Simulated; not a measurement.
# Al2W2O8, PBE: a self-consistent calculation at fixed positions

Program: an electronic-structure code (development build), plane waves with its own PAW datasets. The cell matches entry 1544388 of the Crystallography Open Database, at 1.043 times its volume per atom.

## Input

Lengths are in Å, energies in eV and positions fractional. Keys for the starting density, mixing and convergence are left out.

```yaml
crystal:
  lattice:
    - [4.598006, 2.892449, 0.0]
    - [4.598006, -2.892449, 0.0]
    - [0.183991, 0.0, -4.600916]
  atoms:
    - { symbol: Al, position: [0.259, 0.259, 0.5142] }
    - { symbol: Al, position: [0.741, 0.741, 0.4858] }
    - { symbol: W, position: [0.7716, 0.2284, 0.0] }
    - { symbol: W, position: [0.2284, 0.7716, 0.0] }
    - { symbol: O, position: [0.3953, 0.9055, 0.6988] }
    - { symbol: O, position: [0.0945, 0.6047, 0.3012] }
    - { symbol: O, position: [0.6047, 0.0945, 0.3012] }
    - { symbol: O, position: [0.9055, 0.3953, 0.6988] }
    - { symbol: O, position: [0.1141, 0.1141, 0.2209] }
    - { symbol: O, position: [0.8859, 0.8859, 0.7791] }
    - { symbol: O, position: [0.4023, 0.4023, 0.8025] }
    - { symbol: O, position: [0.5977, 0.5977, 0.1975] }
kpoints:
  mp_grid: { grid: [4, 4, 4], shift: [0.0, 0.0, 0.0] }
magnetization:
  spin_polarized: false
scf:
  occupations: { method: fermi_dirac }
  lower_state_search: "off"
hamiltonian:
  pseudopotentials: { kind: paw }
  xc: pbe
basis:
  ecutwfc: 420
```

## Result

- Free energy: -26393.8454 eV per cell, -2199.4871 eV per atom (its zero depends on the PAW datasets)
- Energy extrapolated to zero smearing: -26393.8436 eV per cell
- Valence electrons: 82
- k-points at the start of the run: 24
- Spin: not polarised

Electrons near each atom are the smooth valence density's integral over a sphere (radii in Å: Al 1.40, W 1.40, O 0.95). The spheres may overlap, only waves up to 11 Å⁻¹ are summed, and the values aren't ionic charges.

| Atom | Electrons |
|---|---|
| Al 1 | 3.54 |
| Al 2 | 3.54 |
| W 3 | 13.18 |
| W 4 | 13.18 |
| O 5 | 5.84 |
| O 6 | 5.84 |
| O 7 | 5.84 |
| O 8 | 5.84 |
| O 9 | 5.80 |
| O 10 | 5.80 |
| O 11 | 5.80 |
| O 12 | 5.80 |

Long-wave Fourier components of the smooth valence density, as its integral over the cell times exp(-iG·r), in electrons:

| h k l | d, Å | Re | Im |
|---|---|---|---|
| 1 0 0 | 4.896 | 2.40 | 0.00 |
| 0 1 0 | 4.896 | 2.40 | 0.00 |
| 0 0 1 | 4.601 | 16.2 | 0.00 |
| 1 1 0 | 4.594 | 15.9 | 0.00 |
| 0 1 1 | 3.389 | 0.64 | 0.00 |
| 1 0 1 | 3.389 | 0.64 | 0.00 |
| 1 1 1 | 3.318 | 19.6 | 0.00 |
| 1 0 -1 | 3.318 | 1.30 | 0.00 |
| 0 1 -1 | 3.318 | 1.30 | 0.00 |
| 1 1 -1 | 3.188 | 20.0 | 0.00 |
| 1 -1 0 | 2.892 | -12.5 | 0.00 |
| 1 2 0 | 2.707 | -0.95 | 0.00 |
| 2 1 0 | 2.707 | -0.95 | 0.00 |
| 1 -1 1 | 2.449 | -2.07 | 0.00 |

This state isn't known to be the ground state.
